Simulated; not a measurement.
# O6CoReSr2, a composed functional: a self-consistent calculation at fixed positions

Program: an electronic-structure code (development build), plane waves with its own PAW datasets. The cell is strained, with displaced atoms. It was generated, and needn't be a real material.

## Input

Lengths are in Å, energies in eV and positions fractional. Keys for the starting density, mixing and convergence are left out.

```yaml
crystal:
  lattice:
    - [0.004942, 5.395572, -0.002678]
    - [5.391493, 0.004942, 0.004098]
    - [2.695289, 2.702171, -3.847793]
  atoms:
    - { symbol: O, position: [0.230898, 0.290971, 0.996994] }
    - { symbol: O, position: [0.287666, 0.769248, 0.996506] }
    - { symbol: O, position: [0.774836, 0.70968, 0.000486] }
    - { symbol: O, position: [0.705316, 0.227541, 0.000932] }
    - { symbol: Co, position: [0.002406, 0.995802, 0.005787] }
    - { symbol: Re, position: [0.487117, 0.48617, 0.007446] }
    - { symbol: Sr, position: [0.74792, 0.250404, 0.491884] }
    - { symbol: Sr, position: [0.240701, 0.75508, 0.502371] }
    - { symbol: O, position: [0.246325, 0.25648, 0.494321] }
    - { symbol: O, position: [0.743317, 0.743579, 0.512977] }
kpoints:
  mp_grid: { grid: [4, 4, 5], shift: [0.5, 0.5, 0.0] }
magnetization:
  spin_polarized: false
scf:
  occupations: { method: fermi_dirac, width: 0.1303 }
  lower_state_search: "off"
hamiltonian:
  pseudopotentials: { kind: paw }
  xc:
    exchange: { pbe: { weight: 1.0, kappa: 0.847, mu: 0.244 } }
    correlation: pbesol
basis:
  ecutwfc: 420
```

## Result

- Free energy: -26623.0417 eV per cell, -2662.3042 eV per atom (its zero depends on the PAW datasets)
- Energy extrapolated to zero smearing: -26622.8618 eV per cell
- Valence electrons: 88
- k-points at the start of the run: 40
- Spin: not polarised

Electrons near each atom are the smooth valence density's integral over a sphere (radii in Å: O 0.95, Co 1.39, Re 1.40, Sr 1.40). The spheres may overlap, only waves up to 11 Å⁻¹ are summed, and the values aren't ionic charges.

| Atom | Electrons |
|---|---|
| O 1 | 5.89 |
| O 2 | 5.83 |
| O 3 | 5.79 |
| O 4 | 5.84 |
| Co 5 | 17.33 |
| Re 6 | 15.44 |
| Sr 7 | 8.14 |
| Sr 8 | 8.14 |
| O 9 | 5.81 |
| O 10 | 5.80 |

Long-wave Fourier components of the smooth valence density, as its integral over the cell times exp(-iG·r), in electrons:

| h k l | d, Å | Re | Im |
|---|---|---|---|
| 1 0 1 | 4.420 | 2.26 | -1.17 |
| 0 1 0 | 4.419 | 2.16 | -0.46 |
| 1 0 0 | 4.416 | 2.64 | -1.11 |
| 0 1 1 | 4.413 | 1.51 | -0.52 |
| 0 0 1 | 3.849 | 22.0 | -0.79 |
| 1 1 1 | 3.817 | 21.2 | 1.00 |
| 1 -1 0 | 3.810 | 21.3 | -1.22 |
| 1 1 0 | 2.711 | 18.1 | 1.64 |
| 1 -1 1 | 2.710 | 18.1 | -1.05 |
| 1 1 2 | 2.710 | 18.2 | 0.78 |
| 1 -1 -1 | 2.705 | 18.2 | -0.18 |
| 2 0 1 | 2.698 | 20.0 | 0.96 |
| 0 2 1 | 2.696 | 19.9 | 0.51 |
| 0 1 -1 | 2.318 | 4.95 | -0.10 |

This state isn't known to be the ground state.
